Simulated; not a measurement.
# Ga3Na, PBE: a self-consistent calculation at fixed positions

Program: an electronic-structure code (development build), plane waves with its own PAW datasets. The cell is a crystal's, with a point defect. It was generated, and needn't be a real material.

## Input

Lengths are in Å, energies in eV and positions fractional. Keys for the starting density, mixing and convergence are left out.

```yaml
crystal:
  lattice:
    - [0.067978, 4.423905, -0.040239]
    - [4.21455, 0.067978, -0.042422]
    - [2.197786, 2.299555, -5.686047]
  atoms:
    - { symbol: Ga, position: [0.730996, 0.254033, 0.498474] }
    - { symbol: Na, position: [0.968179, 0.974909, 0.016811] }
    - { symbol: Ga, position: [0.400247, 0.416727, 0.224244] }
    - { symbol: Ga, position: [0.60579, 0.60295, 0.784338] }
kpoints:
  mp_grid: { grid: [5, 5, 3], shift: [0.5, 0.0, 0.0] }
magnetization:
  spin_polarized: false
scf:
  occupations: { method: fermi_dirac }
  lower_state_search: "off"
hamiltonian:
  pseudopotentials: { kind: paw }
  xc: pbe
basis:
  ecutwfc: 420
```

## Result

- Free energy: -12835.2263 eV per cell, -3208.8066 eV per atom (its zero depends on the PAW datasets)
- Energy extrapolated to zero smearing: -12835.1972 eV per cell
- Valence electrons: 48
- k-points at the start of the run: 38
- Spin: not polarised

Electrons near each atom are the smooth valence density's integral over a sphere (radii in Å: Ga 1.40, Na 1.40). The spheres may overlap, only waves up to 11 Å⁻¹ are summed, and the values aren't ionic charges.

| Atom | Electrons |
|---|---|
| Ga 1 | 11.87 |
| Na 2 | 8.24 |
| Ga 3 | 11.88 |
| Ga 4 | 11.88 |

Long-wave Fourier components of the smooth valence density, as its integral over the cell times exp(-iG·r), in electrons:

| h k l | d, Å | Re | Im |
|---|---|---|---|
| 0 0 1 | 5.643 | 0.71 | -1.08 |
| 1 0 1 | 4.143 | -6.83 | -9.02 |
| 1 0 0 | 4.092 | -10.7 | 12.2 |
| 0 1 1 | 3.972 | -6.93 | 12.0 |
| 0 1 0 | 3.921 | -10.2 | -8.09 |
| 1 1 1 | 3.099 | 15.4 | -1.24 |
| 1 -1 0 | 3.003 | 15.7 | -0.27 |
| 1 0 2 | 2.891 | 14.5 | 7.92 |
| 1 0 -1 | 2.840 | 14.9 | -6.61 |
| 0 1 2 | 2.834 | 16.3 | -10.2 |
| 0 0 2 | 2.822 | -1.00 | -0.33 |
| 0 1 -1 | 2.779 | 13.1 | 9.97 |
| 1 1 2 | 2.748 | 15.5 | 1.82 |
| 1 1 0 | 2.686 | 20.0 | 2.55 |

This state isn't known to be the ground state.
